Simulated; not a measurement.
# PrSn3, r2SCAN: a self-consistent calculation at fixed positions

Program: an electronic-structure code (development build), plane waves with its own PAW datasets. The cell is strained, with displaced atoms. It was generated, and needn't be a real material.

## Input

Lengths are in Å, energies in eV and positions fractional. Keys for the starting density, mixing and convergence are left out.

```yaml
crystal:
  lattice:
    - [4.782107, 0.000737, 0.049529]
    - [0.000737, 4.812872, -0.053119]
    - [0.049529, -0.053119, 4.845004]
  atoms:
    - { symbol: Pr, position: [0.014394, 0.012712, 0.991533] }
    - { symbol: Sn, position: [0.011814, 0.509269, 0.507011] }
    - { symbol: Sn, position: [0.495345, 0.991793, 0.504929] }
    - { symbol: Sn, position: [0.498382, 0.505953, 0.994733] }
kpoints:
  mp_grid: { grid: [4, 4, 4], shift: [0.0, 0.5, 0.0] }
magnetization:
  spin_polarized: false
scf:
  occupations: { method: fermi_dirac }
  lower_state_search: standard
hamiltonian:
  pseudopotentials: { kind: paw }
  xc: r2scan
basis:
  ecutwfc: 500
```

## Result

- Free energy: -25065.5116 eV per cell, -6266.3779 eV per atom (its zero depends on the PAW datasets)
- Energy extrapolated to zero smearing: -25065.3790 eV per cell
- Valence electrons: 55
- k-points at the start of the run: 32
- Spin: not polarised

Electrons near each atom are the smooth valence density's integral over a sphere (radii in Å: Pr 1.40, Sn 1.40). The spheres may overlap, only waves up to 11 Å⁻¹ are summed, and the values aren't ionic charges.

| Atom | Electrons |
|---|---|
| Pr 1 | 10.40 |
| Sn 2 | 12.19 |
| Sn 3 | 12.19 |
| Sn 4 | 12.19 |

Long-wave Fourier components of the smooth valence density, as its integral over the cell times exp(-iG·r), in electrons:

| h k l | d, Å | Re | Im |
|---|---|---|---|
| 0 0 1 | 4.843 | -2.01 | 1.68 |
| 0 1 0 | 4.812 | -2.04 | 0.89 |
| 1 0 0 | 4.781 | -2.10 | -2.07 |
| 0 1 -1 | 3.452 | -2.53 | -1.13 |
| 1 0 1 | 3.438 | -2.45 | 0.42 |
| 1 1 0 | 3.393 | -2.55 | -0.90 |
| 1 -1 0 | 3.391 | -2.57 | 0.68 |
| 0 1 1 | 3.377 | -2.63 | -1.21 |
| 1 0 -1 | 3.368 | -2.67 | 0.06 |
| 1 -1 1 | 2.818 | 28.1 | -0.04 |
| 1 1 -1 | 2.780 | 27.5 | -1.39 |
| 1 1 1 | 2.778 | 27.5 | -1.49 |
| 1 -1 -1 | 2.739 | 27.2 | 0.06 |
| 0 0 2 | 2.422 | 23.5 | -0.13 |

This state isn't known to be the ground state.
